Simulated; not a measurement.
# NiI2, r2SCAN: a self-consistent calculation at fixed positions

Program: an electronic-structure code (development build), plane waves with its own PAW datasets. The cell is strained, with displaced atoms. It was generated, and needn't be a real material.

## Input

Lengths are in Å, energies in eV and positions fractional. Keys for the starting density, mixing and convergence are left out.

```yaml
crystal:
  lattice:
    - [1.948851, 3.353664, 0.004536]
    - [-1.908341, 3.330276, -0.022861]
    - [-1.875775, 1.084501, 6.467707]
  atoms:
    - { symbol: Ni, position: [0.983218, 0.99484, 0.010319] }
    - { symbol: I, position: [0.209054, 0.512268, 0.735036] }
    - { symbol: I, position: [0.724774, 0.604299, 0.259438] }
kpoints:
  mp_grid: { grid: [5, 6, 3], shift: [0.5, 0.5, 0.0] }
magnetization:
  spin_polarized: false
scf:
  occupations: { method: fermi_dirac, width: 0.1301 }
  lower_state_search: "off"
hamiltonian:
  pseudopotentials: { kind: paw }
  xc: r2scan
basis:
  ecutwfc: 500
```

## Result

- Free energy: -20901.2404 eV per cell, -6967.0801 eV per atom (its zero depends on the PAW datasets)
- Energy extrapolated to zero smearing: -20901.1241 eV per cell
- Valence electrons: 52
- k-points at the start of the run: 45
- Spin: not polarised

Electrons near each atom are the smooth valence density's integral over a sphere (radii in Å: Ni 1.38, I 1.40). The spheres may overlap, only waves up to 11 Å⁻¹ are summed, and the values aren't ionic charges.

| Atom | Electrons |
|---|---|
| Ni 1 | 17.25 |
| I 2 | 15.05 |
| I 3 | 15.10 |

Long-wave Fourier components of the smooth valence density, as its integral over the cell times exp(-iG·r), in electrons:

| h k l | d, Å | Re | Im |
|---|---|---|---|
| 0 0 1 | 6.484 | 14.4 | -1.11 |
| 1 0 0 | 3.315 | 15.1 | 1.72 |
| 1 1 0 | 3.297 | 6.86 | 3.10 |
| 0 1 1 | 3.267 | 21.3 | -3.10 |
| 0 0 2 | 3.242 | -7.33 | -2.58 |
| 1 0 -1 | 3.165 | -7.00 | -1.63 |
| 0 1 0 | 3.159 | -4.93 | 7.70 |
| 1 1 1 | 3.155 | -5.24 | 3.75 |
| 1 0 1 | 2.776 | 31.2 | 4.67 |
| 1 1 -1 | 2.761 | 30.6 | -0.49 |
| 0 1 2 | 2.724 | 28.6 | -6.65 |
| 0 1 -1 | 2.546 | 8.98 | 2.64 |
| 1 0 -2 | 2.530 | 13.8 | 3.20 |
| 1 1 2 | 2.528 | 20.4 | -0.89 |

This state isn't known to be the ground state.
